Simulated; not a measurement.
# Ta2Al6SrGeO3, r2SCAN: a self-consistent calculation at fixed positions

Program: an electronic-structure code (development build), plane waves with its own PAW datasets. The cell is a stack of two films. It was generated, and needn't be a real material.

## Input

Lengths are in Å, energies in eV and positions fractional. Keys for the starting density, mixing and convergence are left out.

```yaml
crystal:
  lattice:
    - [3.72777, -0.002825, 0.006899]
    - [0.002825, -3.753761, 0.004849]
    - [0.024495, -0.017217, 13.259814]
  atoms:
    - { symbol: Ta, position: [0.45355, 0.474646, 0.240072] }
    - { symbol: Ta, position: [0.943801, 0.979174, 0.558055] }
    - { symbol: Al, position: [0.955228, 0.980432, 0.241214] }
    - { symbol: Al, position: [0.459147, 0.472172, 0.560054] }
    - { symbol: Al, position: [0.948611, 0.48467, 0.08159] }
    - { symbol: Al, position: [0.454587, 0.979891, 0.397971] }
    - { symbol: Al, position: [0.463807, 0.983527, 0.080204] }
    - { symbol: Al, position: [0.956859, 0.480492, 0.396154] }
    - { symbol: Sr, position: [0.22554, 0.065608, 0.88745] }
    - { symbol: Ge, position: [0.724864, 0.561421, 0.75023] }
    - { symbol: O, position: [0.22527, 0.565151, 0.749588] }
    - { symbol: O, position: [0.719465, 0.059432, 0.749513] }
    - { symbol: O, position: [0.721875, 0.558305, 0.88536] }
kpoints:
  mp_grid: { grid: [5, 5, 2], shift: [0.5, 0.5, 0.5] }
magnetization:
  spin_polarized: false
scf:
  occupations: { method: fermi_dirac, width: 0.0423 }
  lower_state_search: "off"
hamiltonian:
  pseudopotentials: { kind: paw }
  xc: r2scan
basis:
  ecutwfc: 500
```

## Result

- Free energy: -32695.9882 eV per cell, -2515.0760 eV per atom (its zero depends on the PAW datasets)
- Energy extrapolated to zero smearing: -32695.9703 eV per cell
- Valence electrons: 86
- k-points at the start of the run: 25
- Spin: not polarised

Electrons near each atom are the smooth valence density's integral over a sphere (radii in Å: Ta 1.40, Al 1.40, Sr 1.40, Ge 1.40, O 0.95). The spheres may overlap, only waves up to 11 Å⁻¹ are summed, and the values aren't ionic charges.

| Atom | Electrons |
|---|---|
| Ta 1 | 11.47 |
| Ta 2 | 11.22 |
| Al 3 | 2.58 |
| Al 4 | 2.47 |
| Al 5 | 2.24 |
| Al 6 | 2.48 |
| Al 7 | 2.35 |
| Al 8 | 2.49 |
| Sr 9 | 8.20 |
| Ge 10 | 14.59 |
| O 11 | 5.81 |
| O 12 | 5.80 |
| O 13 | 5.75 |

Long-wave Fourier components of the smooth valence density, as its integral over the cell times exp(-iG·r), in electrons:

| h k l | d, Å | Re | Im |
|---|---|---|---|
| 0 0 1 | 13.260 | -1.25 | 19.8 |
| 0 0 2 | 6.630 | -21.9 | 3.80 |
| 0 0 3 | 4.420 | -12.3 | 2.71 |
| 0 1 0 | 3.754 | -9.12 | 3.34 |
| 1 0 0 | 3.728 | -2.15 | 10.2 |
| 0 1 1 | 3.614 | -11.7 | -1.19 |
| 0 1 -1 | 3.609 | -1.15 | -1.35 |
| 1 0 1 | 3.592 | -19.3 | 4.19 |
| 1 0 -1 | 3.585 | 6.17 | -10.1 |
| 0 0 4 | 3.315 | 16.8 | -3.82 |
| 0 1 2 | 3.270 | 21.4 | -5.51 |
| 0 1 -2 | 3.263 | 19.9 | 0.91 |
| 1 0 2 | 3.255 | 14.2 | -9.41 |
| 1 0 -2 | 3.244 | 10.8 | -3.04 |

This state isn't known to be the ground state.
